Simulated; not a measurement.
# CsCl6Nb, PBE: a self-consistent calculation at fixed positions

Program: an electronic-structure code (development build), plane waves with its own PAW datasets. The cell is a known structure type with other elements put in, then strained and with its atoms displaced. It was generated, and needn't be a real material.

## Input

Lengths are in Å, energies in eV and positions fractional. Keys for the starting density, mixing and convergence are left out.

```yaml
crystal:
  lattice:
    - [4.794573, 2.844357, 3.362571]
    - [-4.698986, 2.676617, 3.364389]
    - [-0.097473, -5.437377, 3.293708]
  atoms:
    - { symbol: Cs, position: [0.008432, 0.997997, 0.002857] }
    - { symbol: Cl, position: [0.201209, 0.577221, 0.316259] }
    - { symbol: Cl, position: [0.307397, 0.205131, 0.58036] }
    - { symbol: Cl, position: [0.583466, 0.313063, 0.202695] }
    - { symbol: Cl, position: [0.788618, 0.416269, 0.693278] }
    - { symbol: Cl, position: [0.702043, 0.796792, 0.430618] }
    - { symbol: Cl, position: [0.419532, 0.688695, 0.792647] }
    - { symbol: Nb, position: [0.50481, 0.503636, 0.49889] }
kpoints:
  mp_grid: { grid: [3, 3, 3], shift: [0.5, 0.0, 0.0] }
magnetization:
  spin_polarized: false
scf:
  occupations: { method: fermi_dirac }
  lower_state_search: "off"
hamiltonian:
  pseudopotentials: { kind: paw }
  xc: pbe
basis:
  ecutwfc: 420
```

## Result

- Free energy: -16711.5459 eV per cell, -2088.9432 eV per atom (its zero depends on the PAW datasets)
- Energy extrapolated to zero smearing: -16711.5458 eV per cell
- Valence electrons: 64
- k-points at the start of the run: 14
- Spin: not polarised

Electrons near each atom are the smooth valence density's integral over a sphere (radii in Å: Cs 1.40, Cl 1.28, Nb 1.40). The spheres may overlap, only waves up to 11 Å⁻¹ are summed, and the values aren't ionic charges.

| Atom | Electrons |
|---|---|
| Cs 1 | 6.67 |
| Cl 2 | 6.29 |
| Cl 3 | 6.27 |
| Cl 4 | 6.27 |
| Cl 5 | 6.31 |
| Cl 6 | 6.29 |
| Cl 7 | 6.29 |
| Nb 8 | 11.72 |

Long-wave Fourier components of the smooth valence density, as its integral over the cell times exp(-iG·r), in electrons:

| h k l | d, Å | Re | Im |
|---|---|---|---|
| 1 0 0 | 6.435 | -15.4 | 0.25 |
| 0 1 0 | 6.322 | -15.8 | 0.10 |
| 0 0 1 | 6.291 | -16.0 | 0.37 |
| 1 0 -1 | 4.808 | 14.3 | 0.19 |
| 1 -1 0 | 4.745 | 14.8 | -0.73 |
| 0 1 -1 | 4.663 | 14.5 | -0.54 |
| 1 1 0 | 4.306 | 14.1 | -0.32 |
| 0 1 1 | 4.280 | 13.5 | -0.38 |
| 1 0 1 | 4.242 | 13.3 | -1.03 |
| 1 -1 -1 | 3.839 | -8.03 | -0.50 |
| 1 1 -1 | 3.814 | -7.84 | -0.23 |
| 1 -1 1 | 3.739 | -8.51 | -0.33 |
| 1 1 1 | 3.340 | 16.3 | -0.21 |
| 2 0 0 | 3.218 | 1.82 | -0.94 |

This state isn't known to be the ground state.
